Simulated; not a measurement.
# RbZn4P3, PBE: a self-consistent calculation at fixed positions

Program: an electronic-structure code (development build), plane waves with its own PAW datasets. The cell is strained, with displaced atoms. It was generated, and needn't be a real material.

## Input

Lengths are in Å, energies in eV and positions fractional. Keys for the starting density, mixing and convergence are left out.

```yaml
crystal:
  lattice:
    - [3.923147, 0.020037, -0.022715]
    - [0.020037, 4.071728, 0.033199]
    - [-0.056343, 0.08235, 9.92014]
  atoms:
    - { symbol: Rb, position: [0.008525, 0.981759, 0.500683] }
    - { symbol: Zn, position: [0.998187, 0.524966, 0.133393] }
    - { symbol: Zn, position: [0.49244, 0.951372, 0.160014] }
    - { symbol: Zn, position: [0.018038, 0.525625, 0.839886] }
    - { symbol: Zn, position: [0.500811, 0.951425, 0.853825] }
    - { symbol: P, position: [0.518185, 0.518896, 0.292796] }
    - { symbol: P, position: [0.465001, 0.517788, 0.703085] }
    - { symbol: P, position: [0.009251, 0.974709, 0.01269] }
kpoints:
  mp_grid: { grid: [5, 5, 2], shift: [0.0, 0.5, 0.5] }
magnetization:
  spin_polarized: false
scf:
  occupations: { method: fermi_dirac }
  lower_state_search: "off"
hamiltonian:
  pseudopotentials: { kind: paw }
  xc: pbe
basis:
  ecutwfc: 420
```

## Result

- Free energy: -18811.7396 eV per cell, -2351.4674 eV per atom (its zero depends on the PAW datasets)
- Energy extrapolated to zero smearing: -18811.7309 eV per cell
- Valence electrons: 72
- k-points at the start of the run: 25
- Spin: not polarised

Electrons near each atom are the smooth valence density's integral over a sphere (radii in Å: Rb 1.40, Zn 1.40, P 1.39). The spheres may overlap, only waves up to 11 Å⁻¹ are summed, and the values aren't ionic charges.

| Atom | Electrons |
|---|---|
| Rb 1 | 7.46 |
| Zn 2 | 11.58 |
| Zn 3 | 11.59 |
| Zn 4 | 11.46 |
| Zn 5 | 11.41 |
| P 6 | 4.60 |
| P 7 | 4.59 |
| P 8 | 4.91 |

Long-wave Fourier components of the smooth valence density, as its integral over the cell times exp(-iG·r), in electrons:

| h k l | d, Å | Re | Im |
|---|---|---|---|
| 0 0 1 | 9.919 | 20.8 | 0.21 |
| 0 0 2 | 4.959 | -8.73 | -1.06 |
| 0 1 0 | 4.071 | 1.89 | 10.7 |
| 1 0 0 | 3.923 | 2.57 | -2.14 |
| 0 1 1 | 3.788 | -2.05 | 3.15 |
| 0 1 -1 | 3.744 | -2.09 | 6.17 |
| 1 0 -1 | 3.662 | -2.04 | -1.71 |
| 1 0 1 | 3.634 | 0.73 | 0.72 |
| 0 0 3 | 3.306 | -32.1 | -2.22 |
| 0 1 2 | 3.172 | 8.75 | -1.10 |
| 0 1 -2 | 3.122 | 8.46 | -3.10 |
| 1 0 -2 | 3.094 | 10.6 | 2.03 |
| 1 0 2 | 3.059 | 10.8 | -1.23 |
| 1 1 0 | 2.839 | -22.7 | -1.64 |

This state isn't known to be the ground state.
